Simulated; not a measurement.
# Ce4K2Zn10, r2SCAN: a self-consistent calculation at fixed positions

Program: an electronic-structure code (development build), plane waves with its own PAW datasets. The cell is a known structure type with other elements put in, then strained and with its atoms displaced. It was generated, and needn't be a real material.

## Input

Lengths are in Å, energies in eV and positions fractional. Keys for the starting density, mixing and convergence are left out.

```yaml
crystal:
  lattice:
    - [4.609628, -0.089015, 0.035922]
    - [2.469977, -8.612933, 0.073687]
    - [-0.072886, 0.060939, -9.190805]
  atoms:
    - { symbol: Ce, position: [0.811742, 0.412076, 0.739284] }
    - { symbol: Ce, position: [0.196605, 0.596844, 0.254475] }
    - { symbol: Ce, position: [0.981556, 0.996385, 0.994073] }
    - { symbol: Ce, position: [0.991046, 0.005884, 0.492929] }
    - { symbol: K, position: [0.436107, 0.115794, 0.74668] }
    - { symbol: K, position: [0.547718, 0.894963, 0.252553] }
    - { symbol: Zn, position: [0.184793, 0.625578, 0.905483] }
    - { symbol: Zn, position: [0.825575, 0.361716, 0.378803] }
    - { symbol: Zn, position: [0.820289, 0.368798, 0.115619] }
    - { symbol: Zn, position: [0.201704, 0.623977, 0.604375] }
    - { symbol: Zn, position: [0.35896, 0.313731, 0.985927] }
    - { symbol: Zn, position: [0.661095, 0.690714, 0.497235] }
    - { symbol: Zn, position: [0.634615, 0.685503, 0.004085] }
    - { symbol: Zn, position: [0.351422, 0.314439, 0.516968] }
    - { symbol: Zn, position: [0.594883, 0.785721, 0.741233] }
    - { symbol: Zn, position: [0.409401, 0.210083, 0.250702] }
kpoints:
  mp_grid: { grid: [4, 2, 2], shift: [0.5, 0.5, 0.5] }
magnetization:
  spin_polarized: false
scf:
  occupations: { method: fermi_dirac, width: 0.0908 }
  lower_state_search: standard
hamiltonian:
  pseudopotentials: { kind: paw }
  xc: r2scan
basis:
  ecutwfc: 500
```

## Result

- Free energy: -62697.2613 eV per cell, -3918.5788 eV per atom (its zero depends on the PAW datasets)
- Energy extrapolated to zero smearing: -62696.7934 eV per cell
- Valence electrons: 186
- k-points at the start of the run: 8
- Spin: not polarised

Electrons near each atom are the smooth valence density's integral over a sphere (radii in Å: Ce 1.40, K 1.40, Zn 1.40). The spheres may overlap, only waves up to 11 Å⁻¹ are summed, and the values aren't ionic charges.

| Atom | Electrons |
|---|---|
| Ce 1 | 9.25 |
| Ce 2 | 9.24 |
| Ce 3 | 9.24 |
| Ce 4 | 9.24 |
| K 5 | 8.07 |
| K 6 | 8.06 |
| Zn 7 | 11.27 |
| Zn 8 | 11.28 |
| Zn 9 | 11.26 |
| Zn 10 | 11.28 |
| Zn 11 | 11.29 |
| Zn 12 | 11.37 |
| Zn 13 | 11.32 |
| Zn 14 | 11.33 |
| Zn 15 | 11.24 |
| Zn 16 | 11.21 |

Long-wave Fourier components of the smooth valence density, as its integral over the cell times exp(-iG·r), in electrons:

| h k l | d, Å | Re | Im |
|---|---|---|---|
| 0 0 1 | 9.189 | -1.31 | -0.49 |
| 0 1 0 | 8.563 | -27.6 | -0.87 |
| 0 1 -1 | 6.305 | 18.5 | 1.32 |
| 0 1 1 | 6.226 | -19.6 | -0.44 |
| 0 0 2 | 4.595 | 14.7 | -1.35 |
| 1 1 0 | 4.492 | -13.3 | 0.88 |
| 1 0 0 | 4.406 | -17.7 | 0.17 |
| 0 2 0 | 4.282 | -25.8 | -0.94 |
| 0 1 -2 | 4.070 | -10.2 | 1.29 |
| 1 1 -1 | 4.065 | 4.29 | 2.86 |
| 0 1 2 | 4.027 | -9.30 | 5.61 |
| 1 1 1 | 4.007 | -0.52 | -0.80 |
| 1 0 -1 | 3.991 | -5.83 | 1.62 |
| 1 0 1 | 3.956 | 5.00 | -2.71 |

This state isn't known to be the ground state.
